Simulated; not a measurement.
# Ga3Ti, a composed functional: a self-consistent calculation at fixed positions

Program: an electronic-structure code (development build), plane waves with its own PAW datasets. The cell matches entry 1533859 of the Crystallography Open Database, at 1.045 times its volume per atom.

## Input

Lengths are in Å, energies in eV and positions fractional. Keys for the starting density, mixing and convergence are left out.

```yaml
crystal:
  lattice:
    - [0.0, 3.850722, 0.0]
    - [3.850722, 0.0, 0.0]
    - [1.925361, 1.925361, -4.438224]
  atoms:
    - { symbol: Ga, position: [0.5, 0.5, 0.0] }
    - { symbol: Ga, position: [0.75, 0.25, 0.5] }
    - { symbol: Ga, position: [0.25, 0.75, 0.5] }
    - { symbol: Ti, position: [0.0, 0.0, 0.0] }
kpoints:
  mp_grid: { grid: [5, 5, 4], shift: [0.5, 0.5, 0.5] }
magnetization:
  spin_polarized: false
scf:
  occupations: { method: fermi_dirac }
  lower_state_search: "off"
hamiltonian:
  pseudopotentials: { kind: paw }
  xc: { exchange: { rpbe: 0.6, b88: 0.4 }, correlation: lyp }
basis:
  ecutwfc: 420
```

## Result

- Free energy: -13877.1470 eV per cell, -3469.2868 eV per atom (its zero depends on the PAW datasets)
- Energy extrapolated to zero smearing: -13877.1116 eV per cell
- Valence electrons: 51
- k-points at the start of the run: 30
- Spin: not polarised

Electrons near each atom are the smooth valence density's integral over a sphere (radii in Å: Ga 1.40, Ti 1.40). The spheres may overlap, only waves up to 11 Å⁻¹ are summed, and the values aren't ionic charges.

| Atom | Electrons |
|---|---|
| Ga 1 | 12.13 |
| Ga 2 | 12.12 |
| Ga 3 | 12.12 |
| Ti 4 | 10.86 |

Long-wave Fourier components of the smooth valence density, as its integral over the cell times exp(-iG·r), in electrons:

| h k l | d, Å | Re | Im |
|---|---|---|---|
| 0 0 1 | 4.438 | -1.47 | 0.00 |
| 0 1 0 | 3.533 | -1.63 | 0.00 |
| 0 1 1 | 3.533 | -1.63 | 0.00 |
| 1 0 0 | 3.533 | -1.63 | 0.00 |
| 1 0 1 | 3.533 | -1.63 | 0.00 |
| 1 1 1 | 2.723 | -1.91 | 0.00 |
| 1 -1 0 | 2.723 | -1.91 | 0.00 |
| 0 1 2 | 2.346 | -2.06 | 0.00 |
| 0 1 -1 | 2.346 | -2.06 | 0.00 |
| 1 0 2 | 2.346 | -2.06 | 0.00 |
| 1 0 -1 | 2.346 | -2.06 | 0.00 |
| 1 1 0 | 2.321 | 28.9 | 0.00 |
| 1 1 2 | 2.321 | 28.9 | 0.00 |
| 1 -1 1 | 2.321 | 28.9 | 0.00 |

This state isn't known to be the ground state.
